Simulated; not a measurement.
# RbInH4, a composed functional: a self-consistent calculation at fixed positions

Program: an electronic-structure code (development build), plane waves with its own PAW datasets. The cell is a known structure type with other elements put in, at an estimated volume. It was generated, and needn't be a real material.

## Input

Lengths are in Å, energies in eV and positions fractional. Keys for the starting density, mixing and convergence are left out.

```yaml
crystal:
  lattice:
    - [2.911472, 2.784771, 0.0]
    - [2.911472, -2.784771, 0.0]
    - [0.0, 0.0, -4.241239]
  atoms:
    - { symbol: Rb, position: [0.0, 0.0, 0.0] }
    - { symbol: In, position: [0.5, 0.5, 0.5] }
    - { symbol: H, position: [0.501, 0.259, 0.673] }
    - { symbol: H, position: [0.499, 0.741, 0.673] }
    - { symbol: H, position: [0.259, 0.501, 0.327] }
    - { symbol: H, position: [0.741, 0.499, 0.327] }
kpoints:
  mp_grid: { grid: [5, 5, 4], shift: [0.5, 0.5, 0.5] }
magnetization:
  spin_polarized: false
scf:
  occupations: { method: fermi_dirac, width: 0.0311 }
  lower_state_search: "off"
hamiltonian:
  pseudopotentials: { kind: paw }
  xc: { exchange: rpbe, correlation: vwn5 }
basis:
  ecutwfc: 420
```

## Result

- Free energy: -9029.1236 eV per cell, -1504.8539 eV per atom (its zero depends on the PAW datasets)
- Energy extrapolated to zero smearing: -9029.1236 eV per cell
- Valence electrons: 26
- k-points at the start of the run: 18
- Spin: not polarised

Electrons near each atom are the smooth valence density's integral over a sphere (radii in Å: Rb 1.40, In 1.40, H 0.66). The spheres may overlap, only waves up to 11 Å⁻¹ are summed, and the values aren't ionic charges.

| Atom | Electrons |
|---|---|
| Rb 1 | 7.55 |
| In 2 | 13.94 |
| H 3 | 1.13 |
| H 4 | 1.13 |
| H 5 | 1.13 |
| H 6 | 1.13 |

Long-wave Fourier components of the smooth valence density, as its integral over the cell times exp(-iG·r), in electrons:

| h k l | d, Å | Re | Im |
|---|---|---|---|
| 0 0 1 | 4.241 | -5.43 | 0.00 |
| 0 1 0 | 4.025 | -5.62 | 0.00 |
| 1 0 0 | 4.025 | -5.62 | 0.00 |
| 0 1 1 | 2.920 | 12.1 | 1.38 |
| 0 1 -1 | 2.920 | 12.1 | -1.38 |
| 1 0 1 | 2.920 | 12.1 | -1.38 |
| 1 0 -1 | 2.920 | 12.1 | 1.38 |
| 1 1 0 | 2.912 | 11.5 | 0.00 |
| 1 -1 0 | 2.785 | 10.9 | 0.00 |
| 1 1 1 | 2.400 | -3.01 | 0.00 |
| 1 1 -1 | 2.400 | -3.01 | 0.00 |
| 1 -1 1 | 2.328 | -2.94 | 0.00 |
| 1 -1 -1 | 2.328 | -2.94 | 0.00 |
| 0 0 2 | 2.121 | 5.84 | 0.00 |

This state isn't known to be the ground state.
